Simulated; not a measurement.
# BaP, B3LYP: a self-consistent calculation at fixed positions

Program: an electronic-structure code (development build), plane waves with its own PAW datasets. The cell is a known structure type with other elements put in, at an estimated volume. It was generated, and needn't be a real material.

## Input

Lengths are in Å, energies in eV and positions fractional. Keys for the starting density, mixing and convergence are left out.

```yaml
crystal:
  lattice:
    - [0.0, 3.015574, 3.015574]
    - [3.015574, 0.0, 3.015574]
    - [3.015574, 3.015574, 0.0]
  atoms:
    - { symbol: Ba, position: [0.5, 0.5, 0.5] }
    - { symbol: P, position: [0.0, 0.0, 0.0] }
kpoints:
  mp_grid: { grid: [3, 3, 3], shift: [0, 0, 0] }
magnetization:
  spin_polarized: false
scf:
  occupations: { method: fermi_dirac }
hamiltonian:
  pseudopotentials: { kind: paw }
  xc: b3lyp
basis:
  ecutwfc: 420
```

## Result

The hybrid ran on the mesh above. Its free energy and density were then corrected to a 5×5×5 mesh, by adding the change that a BLYP run showed between the two meshes.

- Free energy: -6726.0753 eV per cell, -3363.0376 eV per atom (its zero depends on the PAW datasets)
- Valence electrons: 15
- k-points at the start of the run: 4
- Spin: not polarised

Electrons near each atom are the smooth valence density's integral over a sphere (radii in Å: Ba 1.40, P 1.39). The spheres may overlap, only waves up to 11 Å⁻¹ are summed, and the values aren't ionic charges.

| Atom | Electrons |
|---|---|
| Ba 1 | 7.50 |
| P 2 | 4.48 |

Long-wave Fourier components of the smooth valence density, as its integral over the cell times exp(-iG·r), in electrons:

| h k l | d, Å | Re | Im |
|---|---|---|---|
| 0 0 1 | 3.482 | -1.94 | 0.00 |
| 0 1 0 | 3.482 | -1.94 | 0.00 |
| 1 0 0 | 3.482 | -1.94 | 0.00 |
| 1 1 1 | 3.482 | -1.94 | 0.00 |
| 0 1 1 | 3.016 | 5.39 | 0.00 |
| 1 0 1 | 3.016 | 5.39 | 0.00 |
| 1 1 0 | 3.016 | 5.39 | 0.00 |
| 0 1 -1 | 2.132 | 1.78 | 0.00 |
| 1 0 -1 | 2.132 | 1.78 | 0.00 |
| 1 1 2 | 2.132 | 1.78 | 0.00 |
| 1 2 1 | 2.132 | 1.78 | 0.00 |
| 1 -1 0 | 2.132 | 1.78 | 0.00 |
| 2 1 1 | 2.132 | 1.78 | 0.00 |
| 0 1 2 | 1.819 | -0.44 | 0.00 |

This state isn't known to be the ground state.
